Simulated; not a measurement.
# F6ReK, PBEsol with spin-orbit coupling: a self-consistent calculation at fixed positions

Program: an electronic-structure code (development build), plane waves with its own PAW datasets. The cell is a known structure type with other elements put in, at an estimated volume. It was generated, and needn't be a real material.

## Input

Lengths are in Å, energies in eV and positions fractional. Keys for the starting density, mixing and convergence are left out.

```yaml
crystal:
  lattice:
    - [4.005842, 2.312778, 2.768158]
    - [-4.005842, 2.312778, 2.768158]
    - [0.0, -4.625546, 2.768158]
  atoms:
    - { symbol: F, position: [0.1926, 0.9201, 0.2905] }
    - { symbol: F, position: [0.2905, 0.1926, 0.9201] }
    - { symbol: F, position: [0.9201, 0.2905, 0.1926] }
    - { symbol: F, position: [0.8074, 0.0799, 0.7095] }
    - { symbol: F, position: [0.7095, 0.8074, 0.0799] }
    - { symbol: F, position: [0.0799, 0.7095, 0.8074] }
    - { symbol: Re, position: [0.0, 0.0, 0.0], spin: 2, spin_axis: [0.0, -0.85808, 0.51352] }
    - { symbol: K, position: [0.5, 0.5, 0.5] }
kpoints:
  mp_grid: { grid: [4, 4, 4], shift: [0.0, 0.0, 0.0] }
magnetization:
  noncollinear: true
  spin_orbit: true
scf:
  occupations: { method: methfessel_paxton, width: 0.1262 }
hamiltonian:
  pseudopotentials: { kind: paw_fr }
  xc: pbesol
basis:
  ecutwfc: 420
```

## Result

- Free energy: -17084.5583 eV per cell, -2135.5698 eV per atom (its zero depends on the PAW datasets)
- Energy extrapolated to zero smearing: -17084.5628 eV per cell
- Valence electrons: 66
- k-points at the start of the run: 36
- Spin: spinor wavefunctions
- Total spin moment of the cell: about (0.0, 0.0, 1.8) μB

Electrons near each atom are the smooth valence density's integral over a sphere (radii in Å: F 0.96, Re 1.40, K 1.40). The spheres may overlap, only waves up to 11 Å⁻¹ are summed, and the values aren't ionic charges. The spin moments are the program's own, under a smooth weight round each atom that overlaps its neighbours', so an atom can show some of a neighbour's spin and they needn't add up to the total.

| Atom | Electrons | Spin moment (x, y, z), μB |
|---|---|---|
| F 1 | 6.71 | 0.01, -0.01, 0.16 |
| F 2 | 6.71 | 0.00, 0.01, 0.17 |
| F 3 | 6.71 | -0.01, -0.01, 0.16 |
| F 4 | 6.71 | 0.01, -0.01, 0.16 |
| F 5 | 6.71 | 0.00, 0.01, 0.17 |
| F 6 | 6.71 | -0.01, -0.01, 0.16 |
| Re 7 | 14.53 | 0.00, -0.01, 1.12 |
| K 8 | 7.75 | 0.00, 0.00, 0.00 |

Long-wave Fourier components of the smooth valence density, as its integral over the cell times exp(-iG·r), in electrons:

| h k l | d, Å | Re | Im |
|---|---|---|---|
| 0 1 0 | 5.324 | 17.4 | 0.00 |
| 1 0 0 | 5.324 | 17.4 | 0.00 |
| 0 0 1 | 5.324 | 17.4 | 0.00 |
| 0 1 -1 | 4.006 | 16.1 | 0.00 |
| 1 0 -1 | 4.006 | 16.1 | 0.00 |
| 1 -1 0 | 4.006 | 16.1 | 0.00 |
| 1 1 0 | 3.563 | 15.1 | 0.00 |
| 1 0 1 | 3.563 | 15.1 | 0.00 |
| 0 1 1 | 3.563 | 15.1 | 0.00 |
| 1 1 -1 | 3.201 | 8.85 | 0.00 |
| 1 -1 1 | 3.201 | 8.85 | 0.00 |
| 1 -1 -1 | 3.201 | 8.85 | 0.00 |
| 1 1 1 | 2.768 | -23.0 | 0.00 |
| 0 2 0 | 2.662 | 0.46 | 0.00 |

This state isn't known to be the ground state.
